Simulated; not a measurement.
# TmH2, a composed functional: a self-consistent calculation at fixed positions

Program: an electronic-structure code (development build), plane waves with its own PAW datasets. The cell is strained, with displaced atoms. It was generated, and needn't be a real material.

## Input

Lengths are in Å, energies in eV and positions fractional. Keys for the starting density, mixing and convergence are left out.

```yaml
crystal:
  lattice:
    - [0.013918, 2.726269, 2.689462]
    - [2.576495, 0.109222, 2.594159]
    - [2.60362, 2.658091, 0.082096]
  atoms:
    - { symbol: Tm, position: [0.003808, 0.009275, 0.993047] }
    - { symbol: H, position: [0.242042, 0.251375, 0.265238] }
    - { symbol: H, position: [0.75137, 0.754561, 0.746549] }
kpoints:
  mp_grid: { grid: [4, 4, 4], shift: [0, 0, 0] }
magnetization:
  spin_polarized: false
scf:
  occupations: { method: fermi_dirac }
hamiltonian:
  pseudopotentials: { kind: paw }
  xc:
    exchange: pbe
    correlation: pbe
    exx: { coeff: 0.281, omega: 0.269 }
basis:
  ecutwfc: 420
```

## Result

The hybrid ran on the mesh above. Its free energy and density were then corrected to a 6×6×6 mesh, by adding the change that a PBE run showed between the two meshes.

- Free energy: -12942.4694 eV per cell, -4314.1565 eV per atom (its zero depends on the PAW datasets)
- Valence electrons: 25
- k-points at the start of the run: 36
- Spin: not polarised

Electrons near each atom are the smooth valence density's integral over a sphere (radii in Å: Tm 1.40, H 0.66). The spheres may overlap, only waves up to 11 Å⁻¹ are summed, and the values aren't ionic charges.

| Atom | Electrons |
|---|---|
| Tm 1 | 20.77 |
| H 2 | 0.69 |
| H 3 | 0.69 |

Long-wave Fourier components of the smooth valence density, as its integral over the cell times exp(-iG·r), in electrons:

| h k l | d, Å | Re | Im |
|---|---|---|---|
| 1 1 1 | 3.087 | 15.9 | -0.61 |
| 1 0 0 | 3.066 | 15.9 | -0.38 |
| 0 0 1 | 2.962 | 15.4 | 0.68 |
| 0 1 0 | 2.921 | 15.4 | -0.90 |
| 1 0 1 | 2.633 | 13.1 | 0.31 |
| 1 1 0 | 2.596 | 12.9 | -1.18 |
| 0 1 1 | 2.583 | 12.9 | -0.13 |
| 2 1 1 | 1.915 | 12.0 | -0.70 |
| 1 1 2 | 1.859 | 11.6 | -0.01 |
| 1 0 -1 | 1.837 | 11.4 | -0.67 |
| 1 -1 0 | 1.829 | 11.4 | 0.40 |
| 1 2 1 | 1.826 | 11.3 | -1.06 |
| 0 1 -1 | 1.789 | 11.0 | -1.03 |
| 2 1 2 | 1.620 | 9.04 | -0.17 |

A later search on this cell and these settings reached a state 154 meV per atom lower, so the state above isn't the ground state.
